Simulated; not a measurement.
# Ni2H4, PBE0: a self-consistent calculation at fixed positions

Program: an electronic-structure code (development build), plane waves with its own PAW datasets. The cell is a known structure type with other elements put in, at an estimated volume. It was generated, and needn't be a real material.

## Input

Lengths are in Å, energies in eV and positions fractional. Keys for the starting density, mixing and convergence are left out.

```yaml
crystal:
  lattice:
    - [0.0, 3.675587, 3.675587]
    - [3.675587, 0.0, 3.675587]
    - [3.675587, 3.675587, 0.0]
  atoms:
    - { symbol: Ni, position: [0.0, 0.0, 0.0], spin: 2.0 }
    - { symbol: Ni, position: [0.25, 0.25, 0.25], spin: 2.0 }
    - { symbol: H, position: [0.625, 0.625, 0.625] }
    - { symbol: H, position: [0.125, 0.625, 0.625] }
    - { symbol: H, position: [0.625, 0.625, 0.125] }
    - { symbol: H, position: [0.625, 0.125, 0.625] }
kpoints:
  mp_grid: { grid: [4, 4, 4], shift: [0, 0, 0] }
magnetization:
  spin_polarized: true
scf:
  occupations: { method: gaussian, width: 0.012 }
hamiltonian:
  pseudopotentials: { kind: paw }
  xc: pbe0
basis:
  ecutwfc: 420
```

## Result

- Free energy: -11727.8372 eV per cell, -1954.6395 eV per atom (its zero depends on the PAW datasets)
- Energy extrapolated to zero smearing: -11727.8372 eV per cell
- Valence electrons: 40
- k-points at the start of the run: 8
- Spin: collinear
- Total spin moment of the cell: about 0.0 μB

Electrons near each atom are the smooth valence density's integral over a sphere (radii in Å: Ni 1.38, H 0.66). The spheres may overlap, only waves up to 11 Å⁻¹ are summed, and the values aren't ionic charges. The spin moments are the program's own, from other spheres that don't overlap.

| Atom | Electrons | Spin moment, μB |
|---|---|---|
| Ni 1 | 16.70 | 1.05 |
| Ni 2 | 16.70 | 1.05 |
| H 3 | 0.45 | -0.52 |
| H 4 | 0.45 | -0.52 |
| H 5 | 0.45 | -0.51 |
| H 6 | 0.45 | -0.51 |

Long-wave Fourier components of the smooth valence density, as its integral over the cell times exp(-iG·r), in electrons:

| h k l | d, Å | Re | Im |
|---|---|---|---|
| 0 0 1 | 4.244 | 14.2 | -14.2 |
| 0 1 0 | 4.244 | 14.2 | -14.2 |
| 1 0 0 | 4.244 | 14.2 | -14.2 |
| 1 1 1 | 4.244 | 14.2 | 14.2 |
| 1 0 1 | 3.676 | 0.08 | 0.00 |
| 1 1 0 | 3.676 | -0.08 | 0.00 |
| 1 2 1 | 2.599 | 25.3 | 0.00 |
| 2 1 1 | 2.599 | 25.4 | 0.00 |
| 0 1 -1 | 2.599 | 25.4 | 0.00 |
| 1 0 -1 | 2.599 | 25.3 | 0.00 |
| 1 1 2 | 2.599 | 25.3 | 0.00 |
| 1 -1 0 | 2.599 | 25.3 | 0.00 |
| 0 1 2 | 2.216 | 12.0 | 12.0 |
| 0 2 1 | 2.216 | 12.0 | 12.0 |

This state isn't known to be the ground state.
